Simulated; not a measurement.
# F12Cu2Pt2N, PBE: a self-consistent calculation at fixed positions

Program: an electronic-structure code (development build), plane waves with its own PAW datasets. The cell is a crystal's, with a point defect. It was generated, and needn't be a real material.

## Input

Lengths are in Å, energies in eV and positions fractional. Keys for the starting density, mixing and convergence are left out.

```yaml
crystal:
  lattice:
    - [2.509841, 4.430429, -0.150398]
    - [-5.044797, -0.036008, 0.131066]
    - [-2.664382, -1.618493, 9.376319]
  atoms:
    - { symbol: F, position: [0.357179, 0.250055, 0.125772] }
    - { symbol: F, position: [0.640304, 0.740793, 0.883361] }
    - { symbol: Cu, position: [0.020386, 0.036233, 0.002355] }
    - { symbol: Cu, position: [0.457138, 0.480253, 0.48131] }
    - { symbol: F, position: [0.693824, 0.943081, 0.130135] }
    - { symbol: F, position: [0.284628, 0.022803, 0.861967] }
    - { symbol: F, position: [0.493557, 0.834628, 0.390588] }
    - { symbol: F, position: [0.540285, 0.131019, 0.632713] }
    - { symbol: F, position: [0.00261, 0.572617, 0.131763] }
    - { symbol: F, position: [0.976119, 0.394811, 0.873741] }
    - { symbol: F, position: [0.081019, 0.182644, 0.389485] }
    - { symbol: F, position: [0.905543, 0.799252, 0.644873] }
    - { symbol: F, position: [0.759294, 0.506095, 0.364978] }
    - { symbol: F, position: [0.229921, 0.542577, 0.60905] }
    - { symbol: Pt, position: [0.725259, 0.23674, 0.251195] }
    - { symbol: Pt, position: [0.257346, 0.789773, 0.761944] }
    - { symbol: "N", position: [0.982442, 0.122237, 0.740657] }
kpoints:
  mp_grid: { grid: [4, 4, 2], shift: [0.5, 0.5, 0.5] }
magnetization:
  spin_polarized: false
scf:
  occupations: { method: fermi_dirac }
  lower_state_search: "off"
hamiltonian:
  pseudopotentials: { kind: paw }
  xc: pbe
basis:
  ecutwfc: 420
```

## Result

- Free energy: -48358.4325 eV per cell, -2844.6137 eV per atom (its zero depends on the PAW datasets)
- Energy extrapolated to zero smearing: -48358.2451 eV per cell
- Valence electrons: 163
- k-points at the start of the run: 16
- Spin: not polarised

Electrons near each atom are the smooth valence density's integral over a sphere (radii in Å: F 0.96, Cu 1.40, Pt 1.40, N 1.02). The spheres may overlap, only waves up to 11 Å⁻¹ are summed, and the values aren't ionic charges.

| Atom | Electrons |
|---|---|
| F 1 | 6.77 |
| F 2 | 6.67 |
| Cu 3 | 18.81 |
| Cu 4 | 19.22 |
| F 5 | 6.64 |
| F 6 | 6.92 |
| F 7 | 6.79 |
| F 8 | 6.66 |
| F 9 | 6.69 |
| F 10 | 6.68 |
| F 11 | 6.71 |
| F 12 | 6.72 |
| F 13 | 6.70 |
| F 14 | 6.62 |
| Pt 15 | 17.29 |
| Pt 16 | 18.06 |
| N 17 | 4.17 |

Long-wave Fourier components of the smooth valence density, as its integral over the cell times exp(-iG·r), in electrons:

| h k l | d, Å | Re | Im |
|---|---|---|---|
| 0 0 1 | 9.271 | 0.24 | 2.81 |
| 0 0 2 | 4.636 | 0.12 | 5.14 |
| 1 -1 -1 | 4.366 | -2.12 | -1.02 |
| 1 0 0 | 4.334 | 2.18 | -3.71 |
| 0 1 0 | 4.305 | 7.58 | -5.58 |
| 1 0 -1 | 4.245 | 2.91 | -5.59 |
| 0 1 1 | 4.194 | 4.94 | 7.26 |
| 1 -1 0 | 4.120 | 5.49 | 4.93 |
| 1 -1 -2 | 3.800 | 57.8 | 5.35 |
| 1 0 1 | 3.670 | 58.5 | 9.11 |
| 0 1 -1 | 3.668 | 56.8 | -10.4 |
| 1 0 -2 | 3.513 | -1.23 | -4.78 |
| 0 1 2 | 3.470 | -8.63 | -6.61 |
| 1 -1 1 | 3.358 | 1.50 | -4.84 |

This state isn't known to be the ground state.
